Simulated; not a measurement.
# S8Pt4Tl2Ta2, r2SCAN: a self-consistent calculation at fixed positions

Program: an electronic-structure code (development build), plane waves with its own PAW datasets. The cell is a known structure type with other elements put in, at an estimated volume. It was generated, and needn't be a real material.

## Input

Lengths are in Å, energies in eV and positions fractional. Keys for the starting density, mixing and convergence are left out.

```yaml
crystal:
  lattice:
    - [5.670739, 0.0, 0.0]
    - [2.83537, -9.287978, 0.0]
    - [0.0, 0.0, -7.584601]
  atoms:
    - { symbol: S, position: [0.862, 0.78, 0.0018] }
    - { symbol: S, position: [0.862, 0.78, 0.4982] }
    - { symbol: S, position: [0.642, 0.22, 0.9982] }
    - { symbol: S, position: [0.642, 0.22, 0.5018] }
    - { symbol: S, position: [0.458, 0.588, 0.75] }
    - { symbol: S, position: [0.046, 0.412, 0.25] }
    - { symbol: S, position: [0.269, 0.992, 0.75] }
    - { symbol: S, position: [0.261, 0.008, 0.25] }
    - { symbol: Pt, position: [0.1096, 0.7828, 0.75] }
    - { symbol: Pt, position: [0.8924, 0.2172, 0.25] }
    - { symbol: Pt, position: [0.534, 0.0, 0.0] }
    - { symbol: Pt, position: [0.534, 0.0, 0.5] }
    - { symbol: Tl, position: [0.0762, 0.3636, 0.75] }
    - { symbol: Tl, position: [0.4398, 0.6364, 0.25] }
    - { symbol: Ta, position: [0.6124, 0.7732, 0.75] }
    - { symbol: Ta, position: [0.3856, 0.2268, 0.25] }
kpoints:
  mp_grid: { grid: [4, 2, 3], shift: [0.5, 0.5, 0.5] }
magnetization:
  spin_polarized: false
scf:
  occupations: { method: fermi_dirac }
  lower_state_search: "off"
hamiltonian:
  pseudopotentials: { kind: paw }
  xc: r2scan
basis:
  ecutwfc: 500
```

## Result

- Free energy: -100207.6558 eV per cell, -6262.9785 eV per atom (its zero depends on the PAW datasets)
- Energy extrapolated to zero smearing: -100207.4907 eV per cell
- Valence electrons: 172
- k-points at the start of the run: 8
- Spin: not polarised

Electrons near each atom are the smooth valence density's integral over a sphere (radii in Å: S 1.32, Pt 1.40, Tl 1.40, Ta 1.40). The spheres may overlap, only waves up to 11 Å⁻¹ are summed, and the values aren't ionic charges.

| Atom | Electrons |
|---|---|
| S 1 | 5.48 |
| S 2 | 5.48 |
| S 3 | 5.48 |
| S 4 | 5.48 |
| S 5 | 5.57 |
| S 6 | 5.57 |
| S 7 | 5.47 |
| S 8 | 5.47 |
| Pt 9 | 17.22 |
| Pt 10 | 17.22 |
| Pt 11 | 17.13 |
| Pt 12 | 17.13 |
| Tl 13 | 11.08 |
| Tl 14 | 11.08 |
| Ta 15 | 11.53 |
| Ta 16 | 11.53 |

Long-wave Fourier components of the smooth valence density, as its integral over the cell times exp(-iG·r), in electrons:

| h k l | d, Å | Re | Im |
|---|---|---|---|
| 0 1 0 | 9.288 | 34.5 | 0.00 |
| 0 1 1 | 5.875 | -40.7 | 0.00 |
| 0 1 -1 | 5.875 | 40.7 | 0.00 |
| 1 1 0 | 5.424 | -22.7 | 0.31 |
| 1 0 0 | 5.424 | -22.7 | 0.31 |
| 0 2 0 | 4.644 | -21.9 | 0.00 |
| 1 0 1 | 4.412 | 6.49 | 8.40 |
| 1 0 -1 | 4.412 | -6.49 | -8.40 |
| 1 1 1 | 4.412 | -6.49 | -8.40 |
| 1 1 -1 | 4.412 | 6.49 | 8.40 |
| 1 2 0 | 4.182 | -29.6 | 13.8 |
| 1 -1 0 | 4.182 | -29.6 | 13.8 |
| 0 2 1 | 3.961 | -26.7 | 0.00 |
| 0 2 -1 | 3.961 | 26.7 | 0.00 |

This state isn't known to be the ground state.
